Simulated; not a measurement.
# IrEuCu2, LDA +U: a self-consistent calculation at fixed positions

Program: an electronic-structure code (development build), plane waves with its own PAW datasets. The cell is a known structure type with other elements put in, at an estimated volume. It was generated, and needn't be a real material.

## Input

Lengths are in Å, energies in eV and positions fractional. Keys for the starting density, mixing and convergence are left out.

```yaml
crystal:
  lattice:
    - [2.106952, 3.649343, 0.0]
    - [-2.106952, 3.649343, 0.0]
    - [0.0, -2.432895, 5.237366]
  atoms:
    - { symbol: Ir, position: [0.5, 0.5, 0.5] }
    - { symbol: Eu, position: [0.0, 0.0, 0.0] }
    - { symbol: Cu, position: [0.1888, 0.1888, 0.5664] }
    - { symbol: Cu, position: [0.8112, 0.8112, 0.4336] }
kpoints:
  mp_grid: { grid: [5, 5, 4], shift: [0.0, 0.0, 0.0] }
magnetization:
  spin_polarized: false
scf:
  occupations: { method: fermi_dirac, width: 0.0194 }
hamiltonian:
  pseudopotentials: { kind: paw }
  xc: lda
  hubbard:
    projectors: all-electron-ortho-atomic
    sites: [{ species: Eu, l: f, u: 5.26, j: 0.65 }]
basis:
  ecutwfc: 420
```

## Result

- Free energy: -33332.6074 eV per cell, -8333.1518 eV per atom (its zero depends on the PAW datasets)
- Energy extrapolated to zero smearing: -33332.6000 eV per cell
- Valence electrons: 72
- k-points at the start of the run: 51 (the crystal's symmetry wasn't imposed)
- Spin: not polarised

Electrons near each atom are the smooth valence density's integral over a sphere (radii in Å: Ir 1.40, Eu 1.40, Cu 1.40). The spheres may overlap, only waves up to 11 Å⁻¹ are summed, and the values aren't ionic charges.

| Atom | Electrons |
|---|---|
| Ir 1 | 16.04 |
| Eu 2 | 14.48 |
| Cu 3 | 18.98 |
| Cu 4 | 18.98 |

Eigenvalues of the Hubbard occupation matrices (for one spin):

- Eu 2 4f: 0.00 0.01 0.01 0.21 1.00 1.00 1.00

Long-wave Fourier components of the smooth valence density, as its integral over the cell times exp(-iG·r), in electrons:

| h k l | d, Å | Re | Im |
|---|---|---|---|
| 0 0 1 | 5.237 | -32.2 | 0.00 |
| 0 1 0 | 3.555 | 11.1 | 0.00 |
| 1 0 0 | 3.555 | 11.1 | 0.00 |
| 1 1 -1 | 3.555 | 11.1 | 0.00 |
| 0 1 -1 | 3.310 | -0.52 | 0.00 |
| 1 0 -1 | 3.310 | -0.52 | 0.00 |
| 1 1 0 | 3.310 | -0.52 | 0.00 |
| 0 1 1 | 2.674 | 18.1 | 0.00 |
| 1 0 1 | 2.674 | 18.1 | 0.00 |
| 1 1 -2 | 2.674 | 18.1 | 0.00 |
| 0 0 2 | 2.619 | 34.9 | 0.00 |
| 0 1 -2 | 2.381 | 24.1 | 0.00 |
| 1 0 -2 | 2.381 | 24.1 | 0.00 |
| 1 1 1 | 2.381 | 24.1 | 0.00 |

This state isn't known to be the ground state.
